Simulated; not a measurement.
# Zn4Ce2, r2SCAN: a self-consistent calculation at fixed positions

Program: an electronic-structure code (development build), plane waves with its own PAW datasets. The cell matches entry 1524249 of the Crystallography Open Database, at 1.024 times its volume per atom.

## Input

Lengths are in Å, energies in eV and positions fractional. Keys for the starting density, mixing and convergence are left out.

```yaml
crystal:
  lattice:
    - [-2.33823176, 3.80649413, 3.78532454]
    - [2.33823176, -3.80649413, 3.78532454]
    - [2.33823176, 3.80649413, -3.78532454]
  atoms:
    - { symbol: Zn, position: [0.218, 0.16, 0.058] }
    - { symbol: Zn, position: [0.602, 0.16, 0.442] }
    - { symbol: Zn, position: [0.782, 0.84, 0.942] }
    - { symbol: Zn, position: [0.398, 0.84, 0.558] }
    - { symbol: Ce, position: [0.786, 0.536, 0.25] }
    - { symbol: Ce, position: [0.214, 0.464, 0.75] }
kpoints:
  mp_grid: { grid: [4, 5, 5], shift: [0.5, 0.0, 0.0] }
magnetization:
  spin_polarized: false
scf:
  occupations: { method: fermi_dirac }
  lower_state_search: standard
hamiltonian:
  pseudopotentials: { kind: paw }
  xc: r2scan
basis:
  ecutwfc: 500
```

## Result

- Free energy: -26483.7732 eV per cell, -4413.9622 eV per atom (its zero depends on the PAW datasets)
- Energy extrapolated to zero smearing: -26483.5563 eV per cell
- Valence electrons: 72
- k-points at the start of the run: 50
- Spin: not polarised

Electrons near each atom are the smooth valence density's integral over a sphere (radii in Å: Zn 1.40, Ce 1.40). The spheres may overlap, only waves up to 11 Å⁻¹ are summed, and the values aren't ionic charges.

| Atom | Electrons |
|---|---|
| Zn 1 | 11.30 |
| Zn 2 | 11.31 |
| Zn 3 | 11.30 |
| Zn 4 | 11.31 |
| Ce 5 | 9.24 |
| Ce 6 | 9.24 |

Long-wave Fourier components of the smooth valence density, as its integral over the cell times exp(-iG·r), in electrons:

| h k l | d, Å | Re | Im |
|---|---|---|---|
| 0 1 -1 | 5.368 | 9.02 | 0.00 |
| 1 0 0 | 5.368 | -9.02 | 0.00 |
| 0 1 0 | 3.979 | 7.86 | 0.00 |
| 1 0 -1 | 3.979 | 7.86 | 0.00 |
| 1 -1 1 | 3.807 | 15.8 | 0.00 |
| 1 1 -1 | 3.785 | -4.78 | 0.00 |
| 0 1 -2 | 2.750 | 20.3 | 0.00 |
| 1 0 1 | 2.750 | 20.3 | 0.00 |
| 1 -2 1 | 2.750 | 20.2 | 0.00 |
| 2 -1 0 | 2.750 | 20.3 | 0.00 |
| 0 2 -1 | 2.744 | 13.7 | 0.00 |
| 1 1 0 | 2.744 | -13.7 | 0.00 |
| 1 1 -2 | 2.744 | 13.7 | 0.00 |
| 2 0 -1 | 2.744 | -13.7 | 0.00 |

This state isn't known to be the ground state.
